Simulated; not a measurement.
# O6B2Tl6, r2SCAN: a self-consistent calculation at fixed positions

Program: an electronic-structure code (development build), plane waves with its own PAW datasets. The cell is a known structure type with other elements put in, at an estimated volume, with no exact symmetry. It was generated, and needn't be a real material.

## Input

Lengths are in Å, energies in eV and positions fractional. Keys for the starting density, mixing and convergence are left out.

```yaml
crystal:
  lattice:
    - [8.945286, -0.06986282, -0.01684475]
    - [-4.53314623, 8.47514946, -0.02281297]
    - [-0.00685616, -0.0146797, 3.74071697]
  atoms:
    - { symbol: O, position: [0.568937, 0.16052, 0.24194] }
    - { symbol: O, position: [0.409461, 0.571109, 0.739389] }
    - { symbol: O, position: [0.847024, 0.417374, 0.243855] }
    - { symbol: O, position: [0.426171, 0.840989, 0.753747] }
    - { symbol: O, position: [0.581245, 0.423172, 0.261243] }
    - { symbol: O, position: [0.16953, 0.591132, 0.747723] }
    - { symbol: B, position: [0.67301, 0.339968, 0.247502] }
    - { symbol: B, position: [0.331825, 0.667412, 0.735744] }
    - { symbol: Tl, position: [0.293848, 0.354376, 0.269353] }
    - { symbol: Tl, position: [0.93974, 0.297757, 0.742893] }
    - { symbol: Tl, position: [0.650872, 0.947225, 0.2596] }
    - { symbol: Tl, position: [0.708274, 0.650331, 0.752973] }
    - { symbol: Tl, position: [0.057752, 0.69916, 0.231931] }
    - { symbol: Tl, position: [0.355985, 0.063468, 0.764052] }
kpoints:
  mp_grid: { grid: [3, 2, 5], shift: [0.0, 0.5, 0.0] }
magnetization:
  spin_polarized: false
scf:
  occupations: { method: fermi_dirac }
  lower_state_search: "off"
hamiltonian:
  pseudopotentials: { kind: paw }
  xc: r2scan
basis:
  ecutwfc: 500
```

## Result

- Free energy: -72480.0966 eV per cell, -5177.1498 eV per atom (its zero depends on the PAW datasets)
- Energy extrapolated to zero smearing: -72480.0966 eV per cell
- Valence electrons: 120
- k-points at the start of the run: 15
- Spin: not polarised

Electrons near each atom are the smooth valence density's integral over a sphere (radii in Å: O 0.95, B 1.15, Tl 1.40). The spheres may overlap, only waves up to 11 Å⁻¹ are summed, and the values aren't ionic charges.

| Atom | Electrons |
|---|---|
| O 1 | 5.72 |
| O 2 | 5.82 |
| O 3 | 5.85 |
| O 4 | 5.75 |
| O 5 | 5.82 |
| O 6 | 5.94 |
| B 7 | 4.79 |
| B 8 | 5.38 |
| Tl 9 | 11.20 |
| Tl 10 | 11.18 |
| Tl 11 | 11.17 |
| Tl 12 | 11.18 |
| Tl 13 | 11.19 |
| Tl 14 | 11.18 |

Long-wave Fourier components of the smooth valence density, as the integral over the cell of the density times exp(-iG·r), in electrons:

| h k l | d, Å | Re | Im |
|---|---|---|---|
| 0 1 0 | 8.439 | -16.1 | -0.47 |
| 1 -1 0 | 7.953 | -16.0 | 0.25 |
| 1 0 0 | 7.855 | -15.2 | -0.28 |
| 1 -2 0 | 4.795 | -12.2 | -0.03 |
| 1 1 0 | 4.731 | -14.0 | 1.56 |
| 2 -1 0 | 4.472 | -12.8 | 0.42 |
| 0 2 0 | 4.220 | -1.65 | -1.00 |
| 2 -2 0 | 3.976 | -1.23 | -0.41 |
| 2 0 0 | 3.927 | -2.20 | 1.62 |
| 0 0 1 | 3.741 | -0.37 | 0.13 |
| 0 1 -1 | 3.429 | 13.5 | 1.07 |
| 0 1 1 | 3.410 | -11.0 | 1.48 |
| 1 0 -1 | 3.386 | -10.9 | 0.55 |
| 1 -1 1 | 3.385 | -13.4 | -2.62 |

This state isn't known to be the ground state.
